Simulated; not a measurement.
# Cu, r2SCAN: a self-consistent calculation at fixed positions

Program: an electronic-structure code (development build), plane waves with its own PAW datasets. The system is an isolated atom, molecule or cluster in a periodic box.

## Input

Lengths are in Å, energies in eV and positions fractional. Keys for the starting density, mixing and convergence are left out.

```yaml
crystal:
  lattice:
    - [8.958017, 0.0, 0.0]
    - [0.0, 9.127673, 0.0]
    - [0.0, 0.0, 9.272847]
  atoms:
    - { symbol: Cu, position: [0.5, 0.5, 0.5], spin: 1.0 }
kpoints:
  mp_grid: { grid: [1, 1, 1], shift: [0.0, 0.0, 0.0] }
magnetization:
  spin_polarized: true
scf:
  occupations: { method: gaussian, width: 0.1096 }
hamiltonian:
  pseudopotentials: { kind: paw }
  xc: r2scan
basis:
  ecutwfc: 500
```

## Result

- Free energy: -6627.3489 eV per cell, -6627.3489 eV per atom (its zero depends on the PAW datasets)
- Energy extrapolated to zero smearing: -6627.3489 eV per cell
- Valence electrons: 19
- k-points at the start of the run: 1
- Spin: collinear
- Total spin moment of the cell: about 1.0 μB

Electrons near each atom are the smooth valence density's integral over a sphere (radii in Å: Cu 1.40). The spheres may overlap, only waves up to 11 Å⁻¹ are summed, and the values aren't ionic charges. The spin moments are the program's own, from other spheres that don't overlap.

| Atom | Electrons | Spin moment, μB |
|---|---|---|
| Cu 1 | 17.93 | 1.00 |

Long-wave Fourier components of the smooth valence density, as its integral over the cell times exp(-iG·r), in electrons:

| h k l | d, Å | Re | Im |
|---|---|---|---|
| 0 0 1 | 9.273 | -18.4 | 0.00 |
| 0 1 0 | 9.128 | -18.3 | 0.00 |
| 1 0 0 | 8.958 | -18.3 | 0.00 |
| 0 1 1 | 6.505 | 17.8 | 0.00 |
| 0 1 -1 | 6.505 | 17.8 | 0.00 |
| 1 0 1 | 6.443 | 17.8 | 0.00 |
| 1 0 -1 | 6.443 | 17.8 | 0.00 |
| 1 1 0 | 6.393 | 17.7 | 0.00 |
| 1 -1 0 | 6.393 | 17.7 | 0.00 |
| 1 1 1 | 5.264 | -17.2 | 0.00 |
| 1 1 -1 | 5.264 | -17.2 | 0.00 |
| 1 -1 1 | 5.264 | -17.2 | 0.00 |
| 1 -1 -1 | 5.264 | -17.2 | 0.00 |
| 0 0 2 | 4.636 | 16.8 | 0.00 |

This state isn't known to be the ground state.
